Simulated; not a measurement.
# C2Zn6, PBE: a self-consistent calculation at fixed positions

Program: an electronic-structure code (development build), plane waves with its own PAW datasets. The cell is a known structure type with other elements put in, at an estimated volume. It was generated, and needn't be a real material.

## Input

Lengths are in Å, energies in eV and positions fractional. Keys for the starting density, mixing and convergence are left out.

```yaml
crystal:
  lattice:
    - [2.625401, 4.547327, 0.0]
    - [-2.625401, 4.547327, 0.0]
    - [0.0, 0.0, 4.025615]
  atoms:
    - { symbol: C, position: [0.3333, 0.3334, 0.25] }
    - { symbol: C, position: [0.6666, 0.6667, 0.75] }
    - { symbol: Zn, position: [0.833, 0.833, 0.25] }
    - { symbol: Zn, position: [0.167, 0.666, 0.75] }
    - { symbol: Zn, position: [0.334, 0.833, 0.25] }
    - { symbol: Zn, position: [0.167, 0.167, 0.75] }
    - { symbol: Zn, position: [0.833, 0.334, 0.25] }
    - { symbol: Zn, position: [0.666, 0.167, 0.75] }
kpoints:
  mp_grid: { grid: [4, 4, 5], shift: [0.0, 0.0, 0.5] }
magnetization:
  spin_polarized: false
scf:
  occupations: { method: methfessel_paxton, width: 0.0419 }
  lower_state_search: "off"
hamiltonian:
  pseudopotentials: { kind: paw }
  xc: pbe
basis:
  ecutwfc: 420
```

## Result

- Free energy: -20407.3039 eV per cell, -2550.9130 eV per atom (its zero depends on the PAW datasets)
- Energy extrapolated to zero smearing: -20407.3036 eV per cell
- Valence electrons: 80
- k-points at the start of the run: 21
- Spin: not polarised

Electrons near each atom are the smooth valence density's integral over a sphere (radii in Å: C 1.06, Zn 1.40). The spheres may overlap, only waves up to 11 Å⁻¹ are summed, and the values aren't ionic charges.

| Atom | Electrons |
|---|---|
| C 1 | 3.36 |
| C 2 | 3.36 |
| Zn 3 | 11.50 |
| Zn 4 | 11.50 |
| Zn 5 | 11.50 |
| Zn 6 | 11.50 |
| Zn 7 | 11.50 |
| Zn 8 | 11.50 |

Long-wave Fourier components of the smooth valence density, as its integral over the cell times exp(-iG·r), in electrons:

| h k l | d, Å | Re | Im |
|---|---|---|---|
| 0 1 0 | 4.547 | 6.78 | 0.00 |
| 1 0 0 | 4.547 | 6.78 | 0.00 |
| 1 1 0 | 4.547 | 6.78 | 0.00 |
| 0 1 1 | 3.014 | 10.6 | 0.00 |
| 0 1 -1 | 3.014 | -10.6 | 0.00 |
| 1 0 1 | 3.014 | 10.6 | 0.00 |
| 1 0 -1 | 3.014 | -10.6 | 0.00 |
| 1 1 1 | 3.014 | -10.6 | 0.00 |
| 1 1 -1 | 3.014 | 10.6 | 0.00 |
| 1 -1 0 | 2.625 | -11.6 | 0.00 |
| 1 2 0 | 2.625 | -11.6 | 0.00 |
| 2 1 0 | 2.625 | -11.6 | 0.00 |
| 0 2 0 | 2.274 | -22.6 | 0.00 |
| 2 0 0 | 2.274 | -22.6 | 0.00 |

This state isn't known to be the ground state.
